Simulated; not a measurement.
# La6S8, r2SCAN: a self-consistent calculation at fixed positions

Program: an electronic-structure code (development build), plane waves with its own PAW datasets. The cell is strained, with displaced atoms. It was generated, and needn't be a real material.

## Input

Lengths are in Å, energies in eV and positions fractional. Keys for the starting density, mixing and convergence are left out.

```yaml
crystal:
  lattice:
    - [-4.255452, 4.347023, 4.255585]
    - [4.29616, -4.327297, 4.276567]
    - [4.308493, 4.380339, -4.235859]
  atoms:
    - { symbol: La, position: [0.287096, 0.602922, 0.365115] }
    - { symbol: La, position: [0.339824, 0.242931, 0.618916] }
    - { symbol: La, position: [0.78317, 0.88586, 0.142758] }
    - { symbol: La, position: [0.121775, 0.737049, 0.878157] }
    - { symbol: La, position: [0.664847, 0.393315, 0.299213] }
    - { symbol: La, position: [0.858638, 0.147228, 0.756806] }
    - { symbol: S, position: [0.149546, 0.194648, 0.178706] }
    - { symbol: S, position: [0.813671, 0.48954, 0.988634] }
    - { symbol: S, position: [0.530819, 0.006399, 0.378462] }
    - { symbol: S, position: [0.041681, 0.859724, 0.473538] }
    - { symbol: S, position: [0.29604, 0.491234, 0.964622] }
    - { symbol: S, position: [0.654647, 0.681607, 0.686993] }
    - { symbol: S, position: [0.999735, 0.386693, 0.464208] }
    - { symbol: S, position: [0.514461, 0.034005, 0.848541] }
kpoints:
  mp_grid: { grid: [3, 3, 3], shift: [0.0, 0.5, 0.0] }
magnetization:
  spin_polarized: false
scf:
  occupations: { method: cold, width: 0.0614 }
  lower_state_search: "off"
hamiltonian:
  pseudopotentials: { kind: paw }
  xc: r2scan
basis:
  ecutwfc: 500
```

## Result

- Free energy: -44864.7400 eV per cell, -3204.6243 eV per atom (its zero depends on the PAW datasets)
- Energy extrapolated to zero smearing: -44864.7402 eV per cell
- Valence electrons: 114
- k-points at the start of the run: 14
- Spin: not polarised

Electrons near each atom are the smooth valence density's integral over a sphere (radii in Å: La 1.40, S 1.32). The spheres may overlap, only waves up to 11 Å⁻¹ are summed, and the values aren't ionic charges.

| Atom | Electrons |
|---|---|
| La 1 | 8.39 |
| La 2 | 8.31 |
| La 3 | 8.25 |
| La 4 | 8.19 |
| La 5 | 8.31 |
| La 6 | 8.30 |
| S 7 | 5.57 |
| S 8 | 5.47 |
| S 9 | 5.49 |
| S 10 | 5.53 |
| S 11 | 5.53 |
| S 12 | 5.48 |
| S 13 | 5.65 |
| S 14 | 5.42 |

Long-wave Fourier components of the smooth valence density, as its integral over the cell times exp(-iG·r), in electrons:

| h k l | d, Å | Re | Im |
|---|---|---|---|
| 0 0 1 | 6.165 | -3.05 | -0.66 |
| 1 0 0 | 6.114 | 2.91 | 0.93 |
| 1 -1 0 | 6.090 | -1.72 | 3.55 |
| 0 1 0 | 6.087 | -3.27 | -2.79 |
| 0 1 -1 | 6.087 | -0.73 | 0.88 |
| 1 0 -1 | 6.030 | 2.60 | 4.60 |
| 1 -1 1 | 4.363 | 0.58 | -1.29 |
| 1 -1 -1 | 4.302 | -1.87 | 3.38 |
| 1 1 -1 | 4.266 | 0.97 | 4.60 |
| 1 0 1 | 3.566 | 4.19 | 5.05 |
| 0 1 1 | 3.544 | 0.81 | 8.50 |
| 0 1 -2 | 3.544 | -0.51 | 11.8 |
| 1 -2 1 | 3.527 | -3.08 | -8.44 |
| 2 -1 0 | 3.526 | 3.16 | 1.30 |

This state isn't known to be the ground state.
